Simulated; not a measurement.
# Cl6Na2, a composed functional: a self-consistent calculation at fixed positions

Program: an electronic-structure code (development build), plane waves with its own PAW datasets. The cell is a known structure type with other elements put in, then strained and with its atoms displaced. It was generated, and needn't be a real material.

## Input

Lengths are in Å, energies in eV and positions fractional. Keys for the starting density, mixing and convergence are left out.

```yaml
crystal:
  lattice:
    - [7.375578, -0.011703, -0.027327]
    - [-3.697924, 6.414906, 0.035244]
    - [-0.015599, 0.014225, 4.216344]
  atoms:
    - { symbol: Cl, position: [0.374908, 0.293314, 0.244894] }
    - { symbol: Cl, position: [0.069549, 0.402417, 0.766205] }
    - { symbol: Cl, position: [0.714678, 0.09228, 0.239971] }
    - { symbol: Cl, position: [0.623832, 0.710987, 0.734551] }
    - { symbol: Cl, position: [0.902991, 0.601083, 0.247448] }
    - { symbol: Cl, position: [0.311295, 0.913974, 0.741535] }
    - { symbol: Na, position: [0.334123, 0.659472, 0.247636] }
    - { symbol: Na, position: [0.655467, 0.345043, 0.756343] }
kpoints:
  mp_grid: { grid: [3, 3, 4], shift: [0.0, 0.0, 0.0] }
magnetization:
  spin_polarized: false
scf:
  occupations: { method: methfessel_paxton, width: 0.0134 }
  lower_state_search: "off"
hamiltonian:
  pseudopotentials: { kind: paw }
  xc: { exchange: { pbe: 0.17, rpw86: 0.83 }, correlation: pbe }
basis:
  ecutwfc: 420
```

## Result

- Free energy: -9545.3371 eV per cell, -1193.1671 eV per atom (its zero depends on the PAW datasets)
- Energy extrapolated to zero smearing: -9545.3372 eV per cell
- Valence electrons: 60
- k-points at the start of the run: 19
- Spin: not polarised

Electrons near each atom are the smooth valence density's integral over a sphere (radii in Å: Cl 1.28, Na 1.40). The spheres may overlap, only waves up to 11 Å⁻¹ are summed, and the values aren't ionic charges.

| Atom | Electrons |
|---|---|
| Cl 1 | 6.00 |
| Cl 2 | 5.97 |
| Cl 3 | 5.95 |
| Cl 4 | 5.98 |
| Cl 5 | 5.98 |
| Cl 6 | 5.98 |
| Na 7 | 8.25 |
| Na 8 | 8.27 |

Long-wave Fourier components of the smooth valence density, as its integral over the cell times exp(-iG·r), in electrons:

| h k l | d, Å | Re | Im |
|---|---|---|---|
| 0 1 0 | 6.409 | -11.5 | 0.06 |
| 1 -1 0 | 6.401 | -10.3 | -0.08 |
| 1 0 0 | 6.384 | -10.4 | 0.85 |
| 0 0 1 | 4.216 | 0.72 | -0.05 |
| 1 -2 0 | 3.702 | 6.03 | 1.15 |
| 1 1 0 | 3.692 | 3.45 | -0.56 |
| 2 -1 0 | 3.688 | 3.08 | 1.59 |
| 1 -1 -1 | 3.537 | -6.97 | 0.73 |
| 0 1 1 | 3.533 | 3.50 | -1.13 |
| 1 0 -1 | 3.523 | 6.11 | 0.78 |
| 1 0 1 | 3.513 | -5.24 | -0.61 |
| 0 1 -1 | 3.511 | -4.57 | -1.12 |
| 1 -1 1 | 3.505 | 5.74 | -0.41 |
| 0 2 0 | 3.204 | -6.18 | 0.19 |

This state isn't known to be the ground state.
